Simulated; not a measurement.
# Cu2O6Li2, BLYP +U: a self-consistent calculation at fixed positions

Program: an electronic-structure code (development build), plane waves with its own PAW datasets. The cell is a known structure type with other elements put in, at an estimated volume. It was generated, and needn't be a real material.

## Input

Lengths are in Å, energies in eV and positions fractional. Keys for the starting density, mixing and convergence are left out.

```yaml
crystal:
  lattice:
    - [2.53659099, 4.39350106, 0.0]
    - [-2.53659099, 4.39350106, 0.0]
    - [0.0, -2.92900037, 4.5553045]
  atoms:
    - { symbol: Cu, position: [6.0e-05, 6.0e-05, 0.00018], spin: 2.67 }
    - { symbol: Cu, position: [0.50006, 0.50006, 0.50018], spin: 2.67 }
    - { symbol: O, position: [0.11165, 0.35879, 0.19131] }
    - { symbol: O, position: [0.72087, 0.11165, 0.19131] }
    - { symbol: O, position: [0.35879, 0.72087, 0.19131] }
    - { symbol: O, position: [0.22087, 0.85879, 0.69131] }
    - { symbol: O, position: [0.85879, 0.61165, 0.69131] }
    - { symbol: O, position: [0.61165, 0.22087, 0.69131] }
    - { symbol: Li, position: [0.2803, 0.2803, 0.8409] }
    - { symbol: Li, position: [0.7803, 0.7803, 0.3409] }
kpoints:
  mp_grid: { grid: [4, 4, 4], shift: [0.0, 0.0, 0.0] }
magnetization:
  spin_polarized: true
scf:
  occupations: { method: methfessel_paxton, width: 0.0992 }
  lower_state_search: "off"
hamiltonian:
  pseudopotentials: { kind: paw }
  xc: blyp
  hubbard:
    projectors: all-electron-ortho-atomic
    sites: [{ species: Cu, l: d, u_eff: 4.05 }]
basis:
  ecutwfc: 420
```

## Result

- Free energy: -17081.9349 eV per cell, -1708.1935 eV per atom (its zero depends on the PAW datasets)
- Valence electrons: 80
- Spin: collinear
- Total spin moment of the cell: about 3.4 μB

Electrons near each atom are the smooth valence density's integral over a sphere (radii in Å: Cu 1.40, O 0.95, Li 1.40). The spheres may overlap, only waves up to 11 Å⁻¹ are summed, and the values aren't ionic charges. The spin moments are the program's own, from other spheres that don't overlap.

| Atom | Electrons | Spin moment, μB |
|---|---|---|
| Cu 1 | 19.47 | 0.21 |
| Cu 2 | 19.47 | 0.21 |
| O 3 | 5.48 | 0.43 |
| O 4 | 5.48 | 0.43 |
| O 5 | 5.48 | 0.43 |
| O 6 | 5.48 | 0.43 |
| O 7 | 5.48 | 0.43 |
| O 8 | 5.48 | 0.43 |
| Li 9 | 3.29 | 0.00 |
| Li 10 | 3.29 | 0.00 |

Long-wave Fourier components of the smooth valence density, as its integral over the cell times exp(-iG·r), in electrons:

| h k l | d, Å | Re | Im |
|---|---|---|---|
| 0 1 -1 | 3.696 | 31.0 | -3.51 |
| 1 0 -1 | 3.696 | 31.0 | -3.51 |
| 1 1 0 | 3.696 | 31.0 | 3.51 |
| 0 1 1 | 2.697 | 26.4 | -3.44 |
| 1 0 1 | 2.697 | 26.4 | -3.44 |
| 1 1 -2 | 2.697 | 26.4 | 3.44 |
| 1 -1 0 | 2.537 | 19.0 | 0.00 |
| 2 1 -1 | 2.537 | 19.0 | 0.00 |
| 1 2 -1 | 2.537 | 19.0 | 0.00 |
| 0 0 2 | 2.278 | 8.05 | -11.2 |
| 1 -1 1 | 2.216 | 15.0 | 5.78 |
| 1 -1 -1 | 2.216 | -15.0 | 5.78 |
| 2 1 0 | 2.216 | -15.0 | -5.78 |
| 2 1 -2 | 2.216 | 15.0 | -5.78 |

This state isn't known to be the ground state.
